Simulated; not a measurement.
# Ni8La4Si8, a composed functional: a self-consistent calculation at fixed positions

Program: an electronic-structure code (development build), plane waves with its own PAW datasets. The cell is disordered. It was generated, and needn't be a real material.

## Input

Lengths are in Å, energies in eV and positions fractional. Keys for the starting density, mixing and convergence are left out.

```yaml
crystal:
  lattice:
    - [7.808502, -1.406469, -0.31088]
    - [-0.030774, 7.545548, -0.206201]
    - [-0.743022, -0.246328, 6.393505]
  atoms:
    - { symbol: Ni, position: [0.750723, 0.016246, 0.621933] }
    - { symbol: Ni, position: [0.00613, 0.266313, 0.726892] }
    - { symbol: Ni, position: [0.630007, 0.549132, 0.184792] }
    - { symbol: Ni, position: [0.557646, 0.262289, 0.338493] }
    - { symbol: Ni, position: [0.185934, 0.618389, 0.456123] }
    - { symbol: Ni, position: [0.142015, 0.012872, 0.58714] }
    - { symbol: Ni, position: [0.625028, 0.798026, 0.967973] }
    - { symbol: Ni, position: [0.862511, 0.508629, 0.981124] }
    - { symbol: La, position: [0.237702, 0.353419, 0.136026] }
    - { symbol: La, position: [0.85396, 0.119626, 0.225469] }
    - { symbol: La, position: [0.477342, 0.114477, 0.883183] }
    - { symbol: La, position: [0.19414, 0.724849, 0.902266] }
    - { symbol: Si, position: [0.491204, 0.698486, 0.55333] }
    - { symbol: Si, position: [0.984992, 0.986035, 0.873583] }
    - { symbol: Si, position: [0.241541, 0.993252, 0.258302] }
    - { symbol: Si, position: [0.790437, 0.728082, 0.712426] }
    - { symbol: Si, position: [0.515973, 0.934136, 0.339955] }
    - { symbol: Si, position: [0.344285, 0.320605, 0.56914] }
    - { symbol: Si, position: [0.92508, 0.521926, 0.574782] }
    - { symbol: Si, position: [0.718228, 0.320424, 0.676724] }
kpoints:
  mp_grid: { grid: [3, 3, 3], shift: [0.0, 0.5, 0.5] }
magnetization:
  spin_polarized: false
scf:
  occupations: { method: fermi_dirac, width: 0.0205 }
  lower_state_search: "off"
hamiltonian:
  pseudopotentials: { kind: paw }
  xc: { exchange: { b88: 0.5, rpbe: 0.5 }, correlation: pbe }
basis:
  ecutwfc: 420
```

## Result

- Free energy: -76948.6924 eV per cell, -3847.4346 eV per atom (its zero depends on the PAW datasets)
- Energy extrapolated to zero smearing: -76948.6822 eV per cell
- Valence electrons: 220
- k-points at the start of the run: 14
- Spin: not polarised

Electrons near each atom are the smooth valence density's integral over a sphere (radii in Å: Ni 1.38, La 1.40, Si 1.40). The spheres may overlap, only waves up to 11 Å⁻¹ are summed, and the values aren't ionic charges.

| Atom | Electrons |
|---|---|
| Ni 1 | 17.96 |
| Ni 2 | 17.77 |
| Ni 3 | 17.30 |
| Ni 4 | 17.79 |
| Ni 5 | 17.53 |
| Ni 6 | 17.63 |
| Ni 7 | 17.55 |
| Ni 8 | 17.48 |
| La 9 | 8.38 |
| La 10 | 8.30 |
| La 11 | 8.38 |
| La 12 | 8.37 |
| Si 13 | 3.34 |
| Si 14 | 3.70 |
| Si 15 | 3.45 |
| Si 16 | 3.73 |
| Si 17 | 3.55 |
| Si 18 | 3.20 |
| Si 19 | 3.70 |
| Si 20 | 3.71 |

Long-wave Fourier components of the smooth valence density, as its integral over the cell times exp(-iG·r), in electrons:

| h k l | d, Å | Re | Im |
|---|---|---|---|
| 1 0 0 | 7.710 | 4.46 | 21.7 |
| 0 1 0 | 7.393 | -1.35 | -11.0 |
| 0 0 1 | 6.345 | -3.94 | 9.80 |
| 1 -1 0 | 5.935 | -4.93 | 7.45 |
| 1 0 -1 | 5.336 | -13.7 | -9.51 |
| 0 1 -1 | 5.054 | -22.8 | -12.8 |
| 1 1 0 | 4.888 | 1.18 | -8.64 |
| 0 1 1 | 4.606 | -25.2 | 47.8 |
| 1 0 1 | 4.554 | -9.56 | 64.2 |
| 1 -1 -1 | 4.442 | 33.1 | 1.81 |
| 1 -1 1 | 4.234 | -17.3 | -11.6 |
| 1 1 -1 | 4.220 | -50.0 | -19.7 |
| 2 0 0 | 3.855 | -10.9 | -46.0 |
| 2 -1 0 | 3.724 | -21.9 | 24.1 |

This state isn't known to be the ground state.
